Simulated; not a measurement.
# Cu, a composed functional: a self-consistent calculation at fixed positions

Program: an electronic-structure code (development build), plane waves with its own PAW datasets. The system is an isolated atom, molecule or cluster in a periodic box.

## Input

Lengths are in Å, energies in eV and positions fractional. Keys for the starting density, mixing and convergence are left out.

```yaml
crystal:
  lattice:
    - [7.759709, 0.0, 0.0]
    - [0.0, 7.936173, 0.0]
    - [0.0, 0.0, 8.098544]
  atoms:
    - { symbol: Cu, position: [0.5, 0.5, 0.5], spin: 1.0 }
kpoints:
  mp_grid: { grid: [1, 1, 1], shift: [0.0, 0.0, 0.0] }
magnetization:
  spin_polarized: true
scf:
  occupations: { method: fermi_dirac }
hamiltonian:
  pseudopotentials: { kind: paw }
  xc: { exchange: r2scan, correlation: pbesol }
basis:
  ecutwfc: 500
```

## Result

- Free energy: -6631.9007 eV per cell, -6631.9007 eV per atom (its zero depends on the PAW datasets)
- Energy extrapolated to zero smearing: -6631.8999 eV per cell
- Valence electrons: 19
- k-points at the start of the run: 1
- Spin: collinear
- Total spin moment of the cell: about 1.0 μB

Electrons near each atom are the smooth valence density's integral over a sphere (radii in Å: Cu 1.40). The spheres may overlap, only waves up to 11 Å⁻¹ are summed, and the values aren't ionic charges. The spin moments are the program's own, from other spheres that don't overlap.

| Atom | Electrons | Spin moment, μB |
|---|---|---|
| Cu 1 | 17.93 | 0.99 |

Long-wave Fourier components of the smooth valence density, as its integral over the cell times exp(-iG·r), in electrons:

| h k l | d, Å | Re | Im |
|---|---|---|---|
| 0 0 1 | 8.098 | -18.2 | 0.00 |
| 0 1 0 | 7.936 | -18.2 | 0.00 |
| 1 0 0 | 7.760 | -18.1 | 0.00 |
| 0 1 1 | 5.668 | 17.4 | 0.00 |
| 0 1 -1 | 5.668 | 17.4 | 0.00 |
| 1 0 1 | 5.603 | 17.4 | 0.00 |
| 1 0 -1 | 5.603 | 17.4 | 0.00 |
| 1 1 0 | 5.548 | 17.4 | 0.00 |
| 1 -1 0 | 5.548 | 17.4 | 0.00 |
| 1 1 1 | 4.577 | -16.8 | 0.00 |
| 1 1 -1 | 4.577 | -16.8 | 0.00 |
| 1 -1 1 | 4.577 | -16.8 | 0.00 |
| 1 -1 -1 | 4.577 | -16.8 | 0.00 |
| 0 0 2 | 4.049 | 16.3 | 0.00 |

This state isn't known to be the ground state.
